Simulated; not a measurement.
# S4Y2Si4, PBEsol: a self-consistent calculation at fixed positions

Program: an electronic-structure code (development build), plane waves with its own PAW datasets. The cell is a known structure type with other elements put in, then strained and with its atoms displaced. It was generated, and needn't be a real material.

## Input

Lengths are in Å, energies in eV and positions fractional. Keys for the starting density, mixing and convergence are left out.

```yaml
crystal:
  lattice:
    - [4.273232, -0.010656, 0.031252]
    - [-0.010656, 4.378537, -0.050226]
    - [0.0746, -0.119892, 10.357333]
  atoms:
    - { symbol: S, position: [0.743422, 0.260996, 0.000867] }
    - { symbol: S, position: [0.217102, 0.702303, 0.969103] }
    - { symbol: S, position: [0.238539, 0.252646, 0.61543] }
    - { symbol: S, position: [0.741983, 0.757109, 0.402299] }
    - { symbol: "Y", position: [0.277658, 0.263966, 0.238929] }
    - { symbol: "Y", position: [0.724086, 0.745124, 0.768123] }
    - { symbol: Si, position: [0.747911, 0.271498, 0.50446] }
    - { symbol: Si, position: [0.213571, 0.745481, 0.48008] }
    - { symbol: Si, position: [0.265627, 0.215124, 0.862867] }
    - { symbol: Si, position: [0.734541, 0.729485, 0.165049] }
kpoints:
  mp_grid: { grid: [4, 4, 2], shift: [0.0, 0.5, 0.5] }
magnetization:
  spin_polarized: false
scf:
  occupations: { method: fermi_dirac }
  lower_state_search: "off"
hamiltonian:
  pseudopotentials: { kind: paw }
  xc: pbesol
basis:
  ecutwfc: 420
```

## Result

- Free energy: -13615.5904 eV per cell, -1361.5590 eV per atom (its zero depends on the PAW datasets)
- Energy extrapolated to zero smearing: -13615.4858 eV per cell
- Valence electrons: 62
- k-points at the start of the run: 16
- Spin: not polarised

Electrons near each atom are the smooth valence density's integral over a sphere (radii in Å: S 1.32, Y 1.40, Si 1.40). The spheres may overlap, only waves up to 11 Å⁻¹ are summed, and the values aren't ionic charges.

| Atom | Electrons |
|---|---|
| S 1 | 5.26 |
| S 2 | 5.32 |
| S 3 | 5.33 |
| S 4 | 5.57 |
| Y 5 | 8.75 |
| Y 6 | 8.75 |
| Si 7 | 3.34 |
| Si 8 | 3.45 |
| Si 9 | 3.25 |
| Si 10 | 3.08 |

Long-wave Fourier components of the smooth valence density, as its integral over the cell times exp(-iG·r), in electrons:

| h k l | d, Å | Re | Im |
|---|---|---|---|
| 0 0 1 | 10.354 | 1.26 | 0.74 |
| 0 0 2 | 5.177 | -1.80 | 2.96 |
| 0 1 0 | 4.378 | -2.42 | -0.05 |
| 1 0 0 | 4.273 | -1.68 | 0.12 |
| 0 1 -1 | 4.066 | 5.27 | -0.99 |
| 0 1 1 | 3.999 | -7.29 | 0.25 |
| 1 0 1 | 3.970 | -5.60 | 0.43 |
| 1 0 -1 | 3.930 | 4.97 | -0.52 |
| 0 0 3 | 3.451 | -0.45 | 1.93 |
| 0 1 -2 | 3.381 | 6.64 | -0.44 |
| 1 0 2 | 3.319 | -1.08 | 0.54 |
| 0 1 2 | 3.305 | -7.54 | 0.25 |
| 1 0 -2 | 3.272 | 6.47 | 0.76 |
| 1 -1 0 | 3.065 | 10.3 | -0.11 |

This state isn't known to be the ground state.
